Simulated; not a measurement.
# NaScTe2, PBE: a self-consistent calculation at fixed positions

Program: an electronic-structure code (development build), plane waves with its own PAW datasets. The cell is strained, with displaced atoms. It was generated, and needn't be a real material.

## Input

Lengths are in Å, energies in eV and positions fractional. Keys for the starting density, mixing and convergence are left out.

```yaml
crystal:
  lattice:
    - [4.135902, -0.00839, -0.03175]
    - [-2.075217, 3.590303, -0.024353]
    - [-2.126865, 1.116915, 7.429376]
  atoms:
    - { symbol: Na, position: [0.981514, 0.950563, 0.044627] }
    - { symbol: Sc, position: [0.558245, 0.526083, 0.484468] }
    - { symbol: Te, position: [0.219059, 0.748636, 0.738504] }
    - { symbol: Te, position: [0.760965, 0.246339, 0.252526] }
kpoints:
  mp_grid: { grid: [5, 5, 3], shift: [0.0, 0.0, 0.0] }
magnetization:
  spin_polarized: false
scf:
  occupations: { method: fermi_dirac }
  lower_state_search: "off"
hamiltonian:
  pseudopotentials: { kind: paw }
  xc: pbe
basis:
  ecutwfc: 420
```

## Result

- Free energy: -17586.3526 eV per cell, -4396.5881 eV per atom (its zero depends on the PAW datasets)
- Energy extrapolated to zero smearing: -17586.3491 eV per cell
- Valence electrons: 52
- k-points at the start of the run: 38
- Spin: not polarised

Electrons near each atom are the smooth valence density's integral over a sphere (radii in Å: Na 1.40, Sc 1.40, Te 1.40). The spheres may overlap, only waves up to 11 Å⁻¹ are summed, and the values aren't ionic charges.

| Atom | Electrons |
|---|---|
| Na 1 | 8.37 |
| Sc 2 | 9.41 |
| Te 3 | 14.18 |
| Te 4 | 14.30 |

Long-wave Fourier components of the smooth valence density, as its integral over the cell times exp(-iG·r), in electrons:

| h k l | d, Å | Re | Im |
|---|---|---|---|
| 0 0 1 | 7.425 | -2.95 | -3.26 |
| 0 0 2 | 3.712 | -8.91 | -3.68 |
| 0 1 0 | 3.552 | -0.14 | 3.32 |
| 1 -1 -1 | 3.545 | -1.80 | 2.66 |
| 1 0 0 | 3.517 | 3.23 | 3.58 |
| 1 0 -1 | 3.429 | -8.32 | -1.15 |
| 1 -1 0 | 3.414 | -7.12 | -3.75 |
| 0 1 1 | 3.391 | -7.00 | -1.18 |
| 0 1 -1 | 3.046 | 30.7 | 1.84 |
| 1 -1 -2 | 3.020 | 30.9 | -0.23 |
| 1 0 1 | 2.976 | 30.8 | -1.05 |
| 1 0 -2 | 2.822 | -0.75 | 7.27 |
| 1 -1 1 | 2.792 | 3.10 | -2.04 |
| 0 1 2 | 2.763 | 1.83 | -1.63 |

This state isn't known to be the ground state.
